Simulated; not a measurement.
# K4H3, PBE: a self-consistent calculation at fixed positions

Program: an electronic-structure code (development build), plane waves with its own PAW datasets. The cell is a crystal's, with a point defect. It was generated, and needn't be a real material.

## Input

Lengths are in Å, energies in eV and positions fractional. Keys for the starting density, mixing and convergence are left out.

```yaml
crystal:
  lattice:
    - [-2.896583, 0.021434, 2.905757]
    - [2.681487, -5.779984, 2.647792]
    - [2.671904, 5.81327, 2.723947]
  atoms:
    - { symbol: K, position: [0.967375, 0.022945, 0.013585] }
    - { symbol: K, position: [0.985155, 0.536226, 0.5097] }
    - { symbol: K, position: [0.513758, 0.023839, 0.500157] }
    - { symbol: K, position: [0.524071, 0.501516, 0.008915] }
    - { symbol: H, position: [0.991647, 0.753769, 0.251743] }
    - { symbol: H, position: [0.54912, 0.257881, 0.226267] }
    - { symbol: H, position: [0.517301, 0.726139, 0.728195] }
kpoints:
  mp_grid: { grid: [5, 3, 3], shift: [0.0, 0.5, 0.0] }
magnetization:
  spin_polarized: false
scf:
  occupations: { method: fermi_dirac, width: 0.0481 }
  lower_state_search: "off"
hamiltonian:
  pseudopotentials: { kind: paw }
  xc: pbe
total_charge: -1
basis:
  ecutwfc: 420
```

## Result

- Free energy: -6194.5157 eV per cell, -884.9308 eV per atom (its zero depends on the PAW datasets)
- Energy extrapolated to zero smearing: -6194.5078 eV per cell
- Valence electrons: 40
- k-points at the start of the run: 23
- Spin: not polarised

Electrons near each atom are the smooth valence density's integral over a sphere (radii in Å: K 1.40, H 0.66). The spheres may overlap, only waves up to 11 Å⁻¹ are summed, and the values aren't ionic charges.

| Atom | Electrons |
|---|---|
| K 1 | 7.89 |
| K 2 | 7.89 |
| K 3 | 7.88 |
| K 4 | 7.89 |
| H 5 | 0.61 |
| H 6 | 0.62 |
| H 7 | 0.61 |

Long-wave Fourier components of the smooth valence density, as its integral over the cell times exp(-iG·r), in electrons:

| h k l | d, Å | Re | Im |
|---|---|---|---|
| 0 0 1 | 6.371 | -0.05 | -1.41 |
| 0 1 0 | 6.322 | -0.17 | 0.38 |
| 0 1 -1 | 5.796 | 0.82 | -1.09 |
| 1 0 0 | 4.103 | -0.80 | 3.79 |
| 0 1 1 | 3.792 | -1.14 | -2.16 |
| 1 0 1 | 3.463 | 0.28 | 0.32 |
| 0 1 -2 | 3.455 | 0.17 | -1.55 |
| 1 -1 0 | 3.446 | 0.02 | -1.83 |
| 1 1 0 | 3.437 | 0.44 | 2.28 |
| 1 0 -1 | 3.436 | -0.47 | 1.68 |
| 0 2 -1 | 3.431 | 0.16 | 2.04 |
| 1 -1 1 | 3.365 | 18.8 | 2.28 |
| 1 1 -1 | 3.332 | 19.0 | -0.94 |
| 0 0 2 | 3.185 | 18.4 | -2.61 |

This state isn't known to be the ground state.
